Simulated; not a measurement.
# CaF6Ti, a composed functional: a self-consistent calculation at fixed positions

Program: an electronic-structure code (development build), plane waves with its own PAW datasets. The cell matches entry 1533036 of the Crystallography Open Database, at 1.010 times its volume per atom.

## Input

Lengths are in Å, energies in eV and positions fractional. Keys for the starting density, mixing and convergence are left out.

```yaml
crystal:
  lattice:
    - [2.895513, 1.671721, 4.728351]
    - [-2.895513, 1.671721, 4.728351]
    - [-2.895513, -5.015173, 0.0]
  atoms:
    - { symbol: Ca, position: [0.0, 0.5, 0.5] }
    - { symbol: F, position: [0.468, 0.724, 0.234] }
    - { symbol: F, position: [0.958, 0.234, 0.724] }
    - { symbol: F, position: [0.958, 0.234, 0.234] }
    - { symbol: F, position: [0.532, 0.276, 0.766] }
    - { symbol: F, position: [0.042, 0.766, 0.766] }
    - { symbol: F, position: [0.042, 0.766, 0.276] }
    - { symbol: Ti, position: [0.0, 0.0, 0.0] }
kpoints:
  mp_grid: { grid: [5, 4, 4], shift: [0.5, 0.0, 0.0] }
magnetization:
  spin_polarized: false
scf:
  occupations: { method: fermi_dirac }
  lower_state_search: "off"
hamiltonian:
  pseudopotentials: { kind: paw }
  xc: { exchange: { b88: 0.53, rpbe: 0.47 }, correlation: lyp }
basis:
  ecutwfc: 420
```

## Result

- Free energy: -9206.9776 eV per cell, -1150.8722 eV per atom (its zero depends on the PAW datasets)
- Energy extrapolated to zero smearing: -9206.9776 eV per cell
- Valence electrons: 64
- k-points at the start of the run: 42
- Spin: not polarised

Electrons near each atom are the smooth valence density's integral over a sphere (radii in Å: Ca 1.40, F 0.96, Ti 1.40). The spheres may overlap, only waves up to 11 Å⁻¹ are summed, and the values aren't ionic charges.

| Atom | Electrons |
|---|---|
| Ca 1 | 8.70 |
| F 2 | 6.72 |
| F 3 | 6.72 |
| F 4 | 6.72 |
| F 5 | 6.72 |
| F 6 | 6.72 |
| F 7 | 6.72 |
| Ti 8 | 11.69 |

Long-wave Fourier components of the smooth valence density, as the integral over the cell of the density times exp(-iG·r), in electrons:

| h k l | d, Å | Re | Im |
|---|---|---|---|
| 0 0 1 | 4.728 | 2.11 | 0.00 |
| 0 1 0 | 4.728 | 2.11 | 0.00 |
| 1 0 -1 | 4.728 | 2.11 | 0.00 |
| 1 1 0 | 4.728 | 15.5 | 0.00 |
| 1 0 0 | 4.095 | 27.2 | 0.00 |
| 0 1 1 | 4.095 | 27.2 | 0.00 |
| 1 1 -1 | 4.095 | 27.2 | 0.00 |
| 0 1 -1 | 2.896 | 1.54 | 0.00 |
| 1 0 -2 | 2.896 | 1.54 | 0.00 |
| 1 -1 -1 | 2.896 | 1.54 | 0.00 |
| 1 1 1 | 2.896 | 2.40 | 0.00 |
| 1 2 0 | 2.896 | 2.40 | 0.00 |
| 2 1 -1 | 2.896 | 2.40 | 0.00 |
| 1 1 -2 | 2.469 | -2.29 | 0.00 |

This state isn't known to be the ground state.
